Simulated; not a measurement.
# Ge2Mn6P2, PBE: a self-consistent calculation at fixed positions

Program: an electronic-structure code (development build), plane waves with its own PAW datasets. The cell is a known structure type with other elements put in, at an estimated volume. It was generated, and needn't be a real material.

## Input

Lengths are in Å, energies in eV and positions fractional. Keys for the starting density, mixing and convergence are left out.

```yaml
crystal:
  lattice:
    - [0.0, 5.628253, 0.0]
    - [5.628253, 0.0, 0.0]
    - [2.814126, 2.814126, -4.220143]
  atoms:
    - { symbol: Ge, position: [0.75, 0.25, 0.5] }
    - { symbol: Ge, position: [0.25, 0.75, 0.5] }
    - { symbol: Mn, position: [0.7, 0.2, 0.0] }
    - { symbol: Mn, position: [0.2, 0.3, 0.0] }
    - { symbol: Mn, position: [0.3, 0.8, 0.0] }
    - { symbol: Mn, position: [0.8, 0.7, 0.0] }
    - { symbol: P, position: [0.0, 0.0, 0.0] }
    - { symbol: P, position: [0.5, 0.5, 0.0] }
    - { symbol: Mn, position: [0.25, 0.25, 0.5] }
    - { symbol: Mn, position: [0.75, 0.75, 0.5] }
kpoints:
  mp_grid: { grid: [4, 4, 4], shift: [0.0, 0.0, 0.0] }
magnetization:
  spin_polarized: false
scf:
  occupations: { method: fermi_dirac }
  lower_state_search: "off"
hamiltonian:
  pseudopotentials: { kind: paw }
  xc: pbe
basis:
  ecutwfc: 420
```

## Result

- Free energy: -33491.3325 eV per cell, -3349.1333 eV per atom (its zero depends on the PAW datasets)
- Energy extrapolated to zero smearing: -33491.1022 eV per cell
- Valence electrons: 128
- k-points at the start of the run: 13
- Spin: not polarised

Electrons near each atom are the smooth valence density's integral over a sphere (radii in Å: Ge 1.40, Mn 1.40, P 1.39). The spheres may overlap, only waves up to 11 Å⁻¹ are summed, and the values aren't ionic charges.

| Atom | Electrons |
|---|---|
| Ge 1 | 12.84 |
| Ge 2 | 12.84 |
| Mn 3 | 15.22 |
| Mn 4 | 15.22 |
| Mn 5 | 15.22 |
| Mn 6 | 15.22 |
| P 7 | 6.77 |
| P 8 | 6.77 |
| Mn 9 | 14.94 |
| Mn 10 | 14.94 |

Long-wave Fourier components of the smooth valence density, as its integral over the cell times exp(-iG·r), in electrons:

| h k l | d, Å | Re | Im |
|---|---|---|---|
| 0 0 1 | 4.220 | 8.14 | 0.00 |
| 1 1 1 | 3.980 | 3.05 | 0.00 |
| 1 -1 0 | 3.980 | 3.05 | 0.00 |
| 1 1 0 | 2.895 | -1.99 | 0.00 |
| 1 1 2 | 2.895 | -1.99 | 0.00 |
| 1 -1 1 | 2.895 | -1.99 | 0.00 |
| 1 -1 -1 | 2.895 | -1.99 | 0.00 |
| 0 2 1 | 2.814 | 9.33 | 0.00 |
| 2 0 1 | 2.814 | 9.33 | 0.00 |
| 1 -2 -1 | 2.412 | -19.9 | 0.00 |
| 2 -1 1 | 2.412 | 19.9 | 0.00 |
| 1 2 1 | 2.412 | 19.9 | 0.00 |
| 1 2 2 | 2.412 | 19.9 | 0.00 |
| 1 -2 0 | 2.412 | -19.9 | 0.00 |

This state isn't known to be the ground state.
